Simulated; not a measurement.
# Al4Ir4Ce4, a composed functional: a self-consistent calculation at fixed positions

Program: an electronic-structure code (development build), plane waves with its own PAW datasets. The cell is a known structure type with other elements put in, at an estimated volume. It was generated, and needn't be a real material.

## Input

Lengths are in Å, energies in eV and positions fractional. Keys for the starting density, mixing and convergence are left out.

```yaml
crystal:
  lattice:
    - [7.150097, 0.0, 0.0]
    - [0.0, 4.436931, 0.0]
    - [0.0, 0.0, 7.720716]
  atoms:
    - { symbol: Al, position: [0.1452, 0.25, 0.0688] }
    - { symbol: Al, position: [0.3548, 0.75, 0.5688] }
    - { symbol: Al, position: [0.6452, 0.25, 0.4312] }
    - { symbol: Al, position: [0.8548, 0.75, 0.9312] }
    - { symbol: Ir, position: [0.2848, 0.25, 0.3889] }
    - { symbol: Ir, position: [0.2152, 0.75, 0.8889] }
    - { symbol: Ir, position: [0.7848, 0.25, 0.1111] }
    - { symbol: Ir, position: [0.7152, 0.75, 0.6111] }
    - { symbol: Ce, position: [0.0287, 0.25, 0.6819] }
    - { symbol: Ce, position: [0.4713, 0.75, 0.1819] }
    - { symbol: Ce, position: [0.5287, 0.25, 0.8181] }
    - { symbol: Ce, position: [0.9713, 0.75, 0.3181] }
kpoints:
  mp_grid: { grid: [3, 4, 3], shift: [0.5, 0.0, 0.0] }
magnetization:
  spin_polarized: false
scf:
  occupations: { method: gaussian, width: 0.0146 }
  lower_state_search: "off"
hamiltonian:
  pseudopotentials: { kind: paw }
  xc: { exchange: { b88: 0.32, rpbe: 0.68 }, correlation: pbe }
basis:
  ecutwfc: 420
```

## Result

- Free energy: -76360.8162 eV per cell, -6363.4014 eV per atom (its zero depends on the PAW datasets)
- Energy extrapolated to zero smearing: -76360.8155 eV per cell
- Valence electrons: 128
- k-points at the start of the run: 12
- Spin: not polarised

Electrons near each atom are the smooth valence density's integral over a sphere (radii in Å: Al 1.40, Ir 1.40, Ce 1.40). The spheres may overlap, only waves up to 11 Å⁻¹ are summed, and the values aren't ionic charges.

| Atom | Electrons |
|---|---|
| Al 1 | 2.28 |
| Al 2 | 2.28 |
| Al 3 | 2.28 |
| Al 4 | 2.28 |
| Ir 5 | 16.04 |
| Ir 6 | 16.04 |
| Ir 7 | 16.04 |
| Ir 8 | 16.04 |
| Ce 9 | 9.40 |
| Ce 10 | 9.40 |
| Ce 11 | 9.40 |
| Ce 12 | 9.40 |

Long-wave Fourier components of the smooth valence density, as its integral over the cell times exp(-iG·r), in electrons:

| h k l | d, Å | Re | Im |
|---|---|---|---|
| 1 0 1 | 5.246 | -0.37 | 0.00 |
| 1 0 -1 | 5.246 | -0.37 | 0.00 |
| 0 0 2 | 3.860 | -5.74 | 0.00 |
| 0 1 1 | 3.847 | -9.71 | 0.00 |
| 0 1 -1 | 3.847 | 9.71 | 0.00 |
| 2 0 0 | 3.575 | -21.1 | 0.00 |
| 1 0 2 | 3.397 | 38.1 | 0.00 |
| 1 0 -2 | 3.397 | -38.1 | 0.00 |
| 1 1 1 | 3.388 | 32.7 | 0.00 |
| 1 1 -1 | 3.388 | 32.7 | 0.00 |
| 1 -1 1 | 3.388 | -32.7 | 0.00 |
| 1 -1 -1 | 3.388 | -32.7 | 0.00 |
| 2 0 1 | 3.244 | 17.3 | 0.00 |
| 2 0 -1 | 3.244 | -17.3 | 0.00 |

This state isn't known to be the ground state.
